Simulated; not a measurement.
# Ba2BiSbO6, r2SCAN: a self-consistent calculation at fixed positions

Program: an electronic-structure code (development build), plane waves with its own PAW datasets. The cell is strained, with displaced atoms. It was generated, and needn't be a real material.

## Input

Lengths are in Å, energies in eV and positions fractional. Keys for the starting density, mixing and convergence are left out.

```yaml
crystal:
  lattice:
    - [2.956488, 1.780864, 4.976586]
    - [-2.946425, 1.711747, 4.994929]
    - [-0.054826, -3.72865, 5.069525]
  atoms:
    - { symbol: Ba, position: [0.264424, 0.238541, 0.262272] }
    - { symbol: Ba, position: [0.718301, 0.748743, 0.791809] }
    - { symbol: Bi, position: [0.965824, 0.006272, 0.009819] }
    - { symbol: Sb, position: [0.491455, 0.491257, 0.497942] }
    - { symbol: O, position: [0.767618, 0.673569, 0.279965] }
    - { symbol: O, position: [0.252373, 0.774411, 0.684035] }
    - { symbol: O, position: [0.689796, 0.288696, 0.770834] }
    - { symbol: O, position: [0.275394, 0.25666, 0.784589] }
    - { symbol: O, position: [0.707611, 0.251911, 0.316878] }
    - { symbol: O, position: [0.306804, 0.748769, 0.230901] }
kpoints:
  mp_grid: { grid: [4, 4, 4], shift: [0.0, 0.5, 0.5] }
magnetization:
  spin_polarized: false
scf:
  occupations: { method: methfessel_paxton, width: 0.1841 }
  lower_state_search: "off"
hamiltonian:
  pseudopotentials: { kind: paw }
  xc: r2scan
basis:
  ecutwfc: 500
```

## Result

- Free energy: -34256.1289 eV per cell, -3425.6129 eV per atom (its zero depends on the PAW datasets)
- Energy extrapolated to zero smearing: -34256.1289 eV per cell
- Valence electrons: 86
- k-points at the start of the run: 32
- Spin: not polarised

Electrons near each atom are the smooth valence density's integral over a sphere (radii in Å: Ba 1.40, Bi 1.40, Sb 1.40, O 0.95). The spheres may overlap, only waves up to 11 Å⁻¹ are summed, and the values aren't ionic charges.

| Atom | Electrons |
|---|---|
| Ba 1 | 7.35 |
| Ba 2 | 7.34 |
| Bi 3 | 12.62 |
| Sb 4 | 14.02 |
| O 5 | 5.71 |
| O 6 | 5.68 |
| O 7 | 5.72 |
| O 8 | 5.68 |
| O 9 | 5.81 |
| O 10 | 5.73 |

Long-wave Fourier components of the smooth valence density, as the integral over the cell of the density times exp(-iG·r), in electrons:

| h k l | d, Å | Re | Im |
|---|---|---|---|
| 0 0 1 | 5.194 | -2.17 | -1.08 |
| 1 1 1 | 5.012 | -6.99 | 0.32 |
| 1 0 0 | 4.921 | -8.28 | 1.41 |
| 0 1 0 | 4.855 | -3.37 | -1.54 |
| 1 1 0 | 4.361 | 20.6 | 0.41 |
| 0 1 1 | 4.341 | 20.8 | 0.89 |
| 1 0 1 | 4.266 | 20.0 | 1.24 |
| 1 1 2 | 3.144 | 15.7 | -2.17 |
| 1 0 -1 | 3.135 | 14.8 | 2.65 |
| 0 1 -1 | 3.072 | 14.5 | -1.27 |
| 2 1 1 | 3.027 | 15.4 | 8.50 |
| 1 2 1 | 3.022 | 15.5 | -0.63 |
| 1 -1 0 | 2.951 | 14.1 | -3.94 |
| 0 1 2 | 2.694 | 9.17 | -2.82 |

This state isn't known to be the ground state.
